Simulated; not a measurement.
# Rh2Sn2, PBEsol: a self-consistent calculation at fixed positions

Program: an electronic-structure code (development build), plane waves with its own PAW datasets. The cell matches entry 9008915 of the Crystallography Open Database, at 0.989 times its volume per atom.

## Input

Lengths are in Å, energies in eV and positions fractional. Keys for the starting density, mixing and convergence are left out.

```yaml
crystal:
  lattice:
    - [4.32416071, 0.0, 0.0]
    - [-2.16208035, 3.74483277, 0.0]
    - [0.0, 0.0, 5.53472643]
  atoms:
    - { symbol: Rh, position: [0.0, 0.0, 0.0] }
    - { symbol: Rh, position: [0.0, 0.0, 0.5] }
    - { symbol: Sn, position: [0.33333, 0.66667, 0.25] }
    - { symbol: Sn, position: [0.66666, 0.33333, 0.75] }
kpoints:
  mp_grid: { grid: [5, 5, 3], shift: [0.0, 0.0, 0.0] }
magnetization:
  spin_polarized: false
scf:
  occupations: { method: tetrahedron }
  lower_state_search: "off"
hamiltonian:
  pseudopotentials: { kind: paw }
  xc: pbesol
basis:
  ecutwfc: 420
```

## Result

- Free energy: -24577.8022 eV per cell, -6144.4505 eV per atom (its zero depends on the PAW datasets)
- Valence electrons: 62
- k-points at the start of the run: 10
- Spin: not polarised

Electrons near each atom are the smooth valence density's integral over a sphere (radii in Å: Rh 1.40, Sn 1.40). The spheres may overlap, only waves up to 11 Å⁻¹ are summed, and the values aren't ionic charges.

| Atom | Electrons |
|---|---|
| Rh 1 | 16.15 |
| Rh 2 | 16.15 |
| Sn 3 | 12.15 |
| Sn 4 | 12.15 |

Long-wave Fourier components of the smooth valence density, as the integral over the cell of the density times exp(-iG·r), in electrons:

| h k l | d, Å | Re | Im |
|---|---|---|---|
| 0 1 0 | 3.745 | 15.5 | 0.00 |
| 1 0 0 | 3.745 | 15.5 | 0.00 |
| 1 -1 0 | 3.745 | 15.5 | 0.00 |
| 0 1 1 | 3.102 | 14.4 | 0.00 |
| 0 1 -1 | 3.102 | -14.4 | 0.00 |
| 1 0 1 | 3.102 | -14.4 | 0.00 |
| 1 0 -1 | 3.102 | 14.4 | 0.00 |
| 1 -1 1 | 3.102 | 14.4 | 0.00 |
| 1 -1 -1 | 3.102 | -14.4 | 0.00 |
| 0 0 2 | 2.767 | 4.67 | 0.00 |
| 0 1 2 | 2.226 | 21.5 | 0.00 |
| 0 1 -2 | 2.226 | 21.5 | 0.00 |
| 1 0 2 | 2.226 | 21.5 | 0.00 |
| 1 0 -2 | 2.226 | 21.5 | 0.00 |

This state isn't known to be the ground state.
